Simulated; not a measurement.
# AgCuS2, revPBE0: a self-consistent calculation at fixed positions

Program: an electronic-structure code (development build), plane waves with its own PAW datasets. The cell is a known structure type with other elements put in, at an estimated volume. It was generated, and needn't be a real material.

## Input

Lengths are in Å, energies in eV and positions fractional. Keys for the starting density, mixing and convergence are left out.

```yaml
crystal:
  lattice:
    - [1.765311, 3.057601, 0.0]
    - [-1.765311, 3.057601, 0.0]
    - [0.0, -2.038401, 6.89185]
  atoms:
    - { symbol: Ag, position: [0.156, 0.156, 0.468] }
    - { symbol: Cu, position: [0.0, 0.0, 0.0], spin: 1.0 }
    - { symbol: S, position: [0.2713, 0.2713, 0.8139] }
    - { symbol: S, position: [0.7341, 0.7341, 0.2023] }
kpoints:
  mp_grid: { grid: [4, 4, 2], shift: [0, 0, 0] }
magnetization:
  spin_polarized: true
scf:
  occupations: { method: fermi_dirac }
hamiltonian:
  pseudopotentials: { kind: paw }
  xc: revpbe0
basis:
  ecutwfc: 420
```

## Result

The hybrid ran on the mesh above. Its free energy and density were then corrected to a 6×6×3 mesh, by adding the change that a revPBE run showed between the two meshes.

- Free energy: -16033.0412 eV per cell, -4008.2603 eV per atom (its zero depends on the PAW datasets)
- Valence electrons: 50
- k-points at the start of the run: 14
- Spin: collinear
- Total spin moment of the cell: about 0.5 μB

Electrons near each atom are the smooth valence density's integral over a sphere (radii in Å: Ag 1.40, Cu 1.40, S 1.32). The spheres may overlap, only waves up to 11 Å⁻¹ are summed, and the values aren't ionic charges. The spin moments are the program's own, from other spheres that don't overlap.

| Atom | Electrons | Spin moment, μB |
|---|---|---|
| Ag 1 | 18.02 | 0.02 |
| Cu 2 | 18.59 | 0.24 |
| S 3 | 5.28 | 0.16 |
| S 4 | 5.26 | 0.01 |

Long-wave Fourier components of the smooth valence density, as its integral over the cell times exp(-iG·r), in electrons:

| h k l | d, Å | Re | Im |
|---|---|---|---|
| 0 0 1 | 6.892 | 4.36 | -3.64 |
| 0 0 2 | 3.446 | 23.2 | 5.89 |
| 0 1 0 | 3.025 | 21.1 | -10.5 |
| 1 0 0 | 3.025 | 21.1 | -10.5 |
| 1 1 -1 | 3.025 | 21.0 | 10.5 |
| 0 1 -1 | 2.932 | 4.82 | 11.3 |
| 1 0 -1 | 2.932 | 4.82 | 11.3 |
| 1 1 0 | 2.932 | 4.79 | -11.3 |
| 0 1 1 | 2.632 | 8.99 | 7.79 |
| 1 0 1 | 2.632 | 8.99 | 7.79 |
| 1 1 -2 | 2.632 | 9.04 | -7.79 |
| 0 1 -2 | 2.458 | 13.3 | -10.7 |
| 1 0 -2 | 2.458 | 13.3 | -10.7 |
| 1 1 1 | 2.458 | 13.3 | 10.7 |

This state isn't known to be the ground state.
